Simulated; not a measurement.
# Tb2Ru2AsO2, r2SCAN: a self-consistent calculation at fixed positions

Program: an electronic-structure code (development build), plane waves with its own PAW datasets. The cell is a crystal's, with a point defect. It was generated, and needn't be a real material.

## Input

Lengths are in Å, energies in eV and positions fractional. Keys for the starting density, mixing and convergence are left out.

```yaml
crystal:
  lattice:
    - [3.958077, -0.017599, -0.015324]
    - [-0.017599, 3.906919, 0.047851]
    - [-0.030725, 0.095941, 7.82467]
  atoms:
    - { symbol: Tb, position: [0.221879, 0.258318, 0.111733], spin: 6.0 }
    - { symbol: Tb, position: [0.72831, 0.743571, 0.857543], spin: -6.0 }
    - { symbol: Ru, position: [0.792869, 0.203397, 0.493037], spin: -2.0 }
    - { symbol: Ru, position: [0.260976, 0.728568, 0.499677], spin: 2.0 }
    - { symbol: As, position: [0.77515, 0.791506, 0.342851] }
    - { symbol: O, position: [0.722918, 0.27245, 0.017359] }
    - { symbol: O, position: [0.248891, 0.704358, 0.970271] }
kpoints:
  mp_grid: { grid: [5, 5, 3], shift: [0.0, 0.0, 0.0] }
magnetization:
  spin_polarized: true
scf:
  occupations: { method: fermi_dirac }
hamiltonian:
  pseudopotentials: { kind: paw }
  xc: r2scan
basis:
  ecutwfc: 500
```

## Result

- Free energy: -37701.9710 eV per cell, -5385.9959 eV per atom (its zero depends on the PAW datasets)
- Energy extrapolated to zero smearing: -37701.9133 eV per cell
- Valence electrons: 97
- k-points at the start of the run: 38
- Spin: collinear
- Total spin moment of the cell: about 0.1 μB

Electrons near each atom are the smooth valence density's integral over a sphere (radii in Å: Tb 1.40, Ru 1.40, As 1.40, O 0.95). The spheres may overlap, only waves up to 11 Å⁻¹ are summed, and the values aren't ionic charges. The spin moments are the program's own, from other spheres that don't overlap.

| Atom | Electrons | Spin moment, μB |
|---|---|---|
| Tb 1 | 17.10 | 5.79 |
| Tb 2 | 16.90 | -5.81 |
| Ru 3 | 15.56 | 0.04 |
| Ru 4 | 15.28 | 0.05 |
| As 5 | 15.26 | 0.00 |
| O 6 | 5.85 | 0.01 |
| O 7 | 5.86 | 0.00 |

Long-wave Fourier components of the smooth valence density, as its integral over the cell times exp(-iG·r), in electrons:

| h k l | d, Å | Re | Im |
|---|---|---|---|
| 0 0 1 | 7.823 | -1.90 | -9.61 |
| 1 0 0 | 3.958 | 3.90 | 11.2 |
| 0 0 2 | 3.911 | 28.0 | 12.3 |
| 0 1 0 | 3.906 | 1.43 | 11.5 |
| 1 0 -1 | 3.542 | 3.79 | -2.97 |
| 0 1 1 | 3.529 | -17.6 | -10.9 |
| 1 0 1 | 3.521 | -10.4 | -11.6 |
| 0 1 -1 | 3.461 | 4.92 | -5.48 |
| 0 1 2 | 2.798 | -33.0 | -5.54 |
| 1 0 -2 | 2.793 | 29.1 | -6.46 |
| 1 -1 0 | 2.792 | 6.20 | 11.1 |
| 1 0 2 | 2.772 | -26.7 | -9.51 |
| 1 1 0 | 2.768 | -3.73 | 2.92 |
| 0 1 -2 | 2.731 | 29.8 | -9.88 |

This state isn't known to be the ground state. An open f shell has many self-consistent states, and a run often ends in a higher one.
